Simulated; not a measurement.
# Au2O2Tm4, LDA: a self-consistent calculation at fixed positions

Program: an electronic-structure code (development build), plane waves with its own PAW datasets. The cell is a known structure type with other elements put in, at an estimated volume. It was generated, and needn't be a real material.

## Input

Lengths are in Å, energies in eV and positions fractional. Keys for the starting density, mixing and convergence are left out.

```yaml
crystal:
  lattice:
    - [3.605896, 0.0, 0.0]
    - [1.802948, -9.040905, 0.0]
    - [0.0, 0.0, -4.989267]
  atoms:
    - { symbol: Au, position: [0.041, 0.918, 0.75] }
    - { symbol: Au, position: [0.959, 0.082, 0.25] }
    - { symbol: O, position: [0.8, 0.4, 0.75] }
    - { symbol: O, position: [0.2, 0.6, 0.25] }
    - { symbol: Tm, position: [0.215, 0.57, 0.75] }
    - { symbol: Tm, position: [0.785, 0.43, 0.25] }
    - { symbol: Tm, position: [0.401, 0.198, 0.75] }
    - { symbol: Tm, position: [0.599, 0.802, 0.25] }
kpoints:
  mp_grid: { grid: [5, 2, 4], shift: [0.0, 0.0, 0.0] }
magnetization:
  spin_polarized: false
scf:
  occupations: { method: methfessel_paxton, width: 0.0215 }
  lower_state_search: "off"
hamiltonian:
  pseudopotentials: { kind: paw }
  xc: lda
basis:
  ecutwfc: 420
```

## Result

- Free energy: -77577.2583 eV per cell, -9697.1573 eV per atom (its zero depends on the PAW datasets)
- Energy extrapolated to zero smearing: -77577.2591 eV per cell
- Valence electrons: 142
- k-points at the start of the run: 18
- Spin: not polarised

Electrons near each atom are the smooth valence density's integral over a sphere (radii in Å: Au 1.40, O 0.95, Tm 1.40). The spheres may overlap, only waves up to 11 Å⁻¹ are summed, and the values aren't ionic charges.

| Atom | Electrons |
|---|---|
| Au 1 | 17.85 |
| Au 2 | 17.85 |
| O 3 | 5.58 |
| O 4 | 5.58 |
| Tm 5 | 21.03 |
| Tm 6 | 21.03 |
| Tm 7 | 20.86 |
| Tm 8 | 20.86 |

Long-wave Fourier components of the smooth valence density, as its integral over the cell times exp(-iG·r), in electrons:

| h k l | d, Å | Re | Im |
|---|---|---|---|
| 0 1 0 | 9.041 | -3.56 | 0.00 |
| 0 2 0 | 4.521 | 13.0 | 0.00 |
| 0 1 1 | 4.368 | 10.8 | 0.00 |
| 0 1 -1 | 4.368 | -10.8 | 0.00 |
| 1 0 0 | 3.536 | 8.34 | 0.00 |
| 1 1 0 | 3.536 | 8.34 | 0.00 |
| 0 2 1 | 3.350 | 15.1 | 0.00 |
| 0 2 -1 | 3.350 | -15.1 | 0.00 |
| 1 2 0 | 3.094 | -0.60 | 0.00 |
| 1 -1 0 | 3.094 | -0.60 | 0.00 |
| 0 3 0 | 3.014 | -31.0 | 0.00 |
| 1 0 1 | 2.885 | 45.6 | 0.00 |
| 1 0 -1 | 2.885 | -45.6 | 0.00 |
| 1 1 1 | 2.885 | -45.6 | 0.00 |

This state isn't known to be the ground state.
